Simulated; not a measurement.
# Ir5RhHf2, a composed functional: a self-consistent calculation at fixed positions

Program: an electronic-structure code (development build), plane waves with its own PAW datasets. The cell is a crystal's, with a point defect. It was generated, and needn't be a real material.

## Input

Lengths are in Å, energies in eV and positions fractional. Keys for the starting density, mixing and convergence are left out.

```yaml
crystal:
  lattice:
    - [3.839057, 0.056581, -3.766739]
    - [-0.029487, 3.813527, -0.086068]
    - [3.730885, -0.115555, 3.658566]
  atoms:
    - { symbol: Ir, position: [0.240026, 0.47292, 0.82398] }
    - { symbol: Ir, position: [0.785682, 0.512075, 0.251407] }
    - { symbol: Ir, position: [0.981746, 0.01883, 0.510009] }
    - { symbol: Rh, position: [0.45124, 0.038339, 0.043448] }
    - { symbol: Ir, position: [0.267278, 0.458495, 0.290501] }
    - { symbol: Ir, position: [0.76317, 0.490874, 0.749942] }
    - { symbol: Hf, position: [7.0e-06, 0.974248, 0.994371] }
    - { symbol: Hf, position: [0.47133, 0.950902, 0.533506] }
kpoints:
  mp_grid: { grid: [4, 5, 4], shift: [0.0, 0.5, 0.0] }
magnetization:
  spin_polarized: false
scf:
  occupations: { method: fermi_dirac, width: 0.056 }
  lower_state_search: "off"
hamiltonian:
  pseudopotentials: { kind: paw }
  xc: { exchange: { slater: 0.71, pbe: 0.29 }, correlation: pbe }
basis:
  ecutwfc: 420
```

## Result

- Free energy: -95650.2927 eV per cell, -11956.2866 eV per atom (its zero depends on the PAW datasets)
- Energy extrapolated to zero smearing: -95650.2658 eV per cell
- Valence electrons: 154
- k-points at the start of the run: 42
- Spin: not polarised

Electrons near each atom are the smooth valence density's integral over a sphere (radii in Å: Ir 1.40, Rh 1.40, Hf 1.40). The spheres may overlap, only waves up to 11 Å⁻¹ are summed, and the values aren't ionic charges.

| Atom | Electrons |
|---|---|
| Ir 1 | 16.82 |
| Ir 2 | 16.52 |
| Ir 3 | 16.67 |
| Rh 4 | 17.23 |
| Ir 5 | 16.85 |
| Ir 6 | 16.57 |
| Hf 7 | 25.16 |
| Hf 8 | 24.78 |

Long-wave Fourier components of the smooth valence density, as its integral over the cell times exp(-iG·r), in electrons:

| h k l | d, Å | Re | Im |
|---|---|---|---|
| 1 0 0 | 5.376 | 4.33 | -7.09 |
| 0 0 1 | 5.221 | 2.99 | 1.43 |
| 0 1 0 | 3.810 | 15.4 | -0.03 |
| 1 0 1 | 3.783 | 14.9 | -3.14 |
| 1 0 -1 | 3.709 | 17.7 | -4.77 |
| 0 1 -1 | 3.144 | 0.65 | -6.39 |
| 1 1 0 | 3.141 | -6.12 | -6.28 |
| 1 -1 0 | 3.077 | 2.41 | -4.51 |
| 0 1 1 | 3.015 | -2.24 | -1.34 |
| 1 1 -1 | 2.721 | 8.71 | 8.63 |
| 1 -1 1 | 2.707 | 13.0 | -11.8 |
| 2 0 0 | 2.688 | 13.7 | 19.4 |
| 1 1 1 | 2.663 | 13.6 | 13.7 |
| 0 0 2 | 2.610 | 17.0 | -0.09 |

This state isn't known to be the ground state.
